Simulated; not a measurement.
# Bi4Pd2Nd2, revPBE: a self-consistent calculation at fixed positions

Program: an electronic-structure code (development build), plane waves with its own PAW datasets. The cell is a known structure type with other elements put in, at an estimated volume. It was generated, and needn't be a real material.

## Input

Lengths are in Å, energies in eV and positions fractional. Keys for the starting density, mixing and convergence are left out.

```yaml
crystal:
  lattice:
    - [4.567482, 0.0, 0.0]
    - [0.0, 4.567482, 0.0]
    - [0.0, 0.0, 9.981902]
  atoms:
    - { symbol: Bi, position: [0.75, 0.25, 0.5] }
    - { symbol: Bi, position: [0.25, 0.75, 0.5] }
    - { symbol: Pd, position: [0.75, 0.25, 0.0] }
    - { symbol: Pd, position: [0.25, 0.75, 0.0] }
    - { symbol: Nd, position: [0.25, 0.25, 0.2546] }
    - { symbol: Nd, position: [0.75, 0.75, 0.7454] }
    - { symbol: Bi, position: [0.25, 0.25, 0.6545] }
    - { symbol: Bi, position: [0.75, 0.75, 0.3455] }
kpoints:
  mp_grid: { grid: [4, 4, 2], shift: [0.5, 0.5, 0.0] }
magnetization:
  spin_polarized: false
scf:
  occupations: { method: fermi_dirac }
  lower_state_search: "off"
hamiltonian:
  pseudopotentials: { kind: paw }
  xc: revpbe
basis:
  ecutwfc: 420
```

## Result

- Free energy: -78253.5530 eV per cell, -9781.6941 eV per atom (its zero depends on the PAW datasets)
- Energy extrapolated to zero smearing: -78252.9105 eV per cell
- Valence electrons: 124
- k-points at the start of the run: 6
- Spin: not polarised

Electrons near each atom are the smooth valence density's integral over a sphere (radii in Å: Bi 1.40, Pd 1.40, Nd 1.40). The spheres may overlap, only waves up to 11 Å⁻¹ are summed, and the values aren't ionic charges.

| Atom | Electrons |
|---|---|
| Bi 1 | 13.31 |
| Bi 2 | 13.31 |
| Pd 3 | 16.94 |
| Pd 4 | 16.94 |
| Nd 5 | 11.56 |
| Nd 6 | 11.56 |
| Bi 7 | 13.21 |
| Bi 8 | 13.21 |

Long-wave Fourier components of the smooth valence density, as its integral over the cell times exp(-iG·r), in electrons:

| h k l | d, Å | Re | Im |
|---|---|---|---|
| 0 0 1 | 9.982 | -9.93 | 0.00 |
| 0 0 2 | 4.991 | 25.0 | 0.00 |
| 0 1 1 | 4.153 | -0.82 | 0.00 |
| 0 1 -1 | 4.153 | 0.82 | 0.00 |
| 1 0 1 | 4.153 | -0.82 | 0.00 |
| 1 0 -1 | 4.153 | 0.82 | 0.00 |
| 0 1 2 | 3.369 | -15.4 | 0.00 |
| 0 1 -2 | 3.369 | 15.4 | 0.00 |
| 1 0 2 | 3.369 | -15.4 | 0.00 |
| 1 0 -2 | 3.369 | 15.4 | 0.00 |
| 0 0 3 | 3.327 | 26.3 | 0.00 |
| 1 1 0 | 3.230 | 10.3 | 0.00 |
| 1 -1 0 | 3.230 | -10.3 | 0.00 |
| 1 1 1 | 3.073 | 17.1 | 0.00 |

This state isn't known to be the ground state.
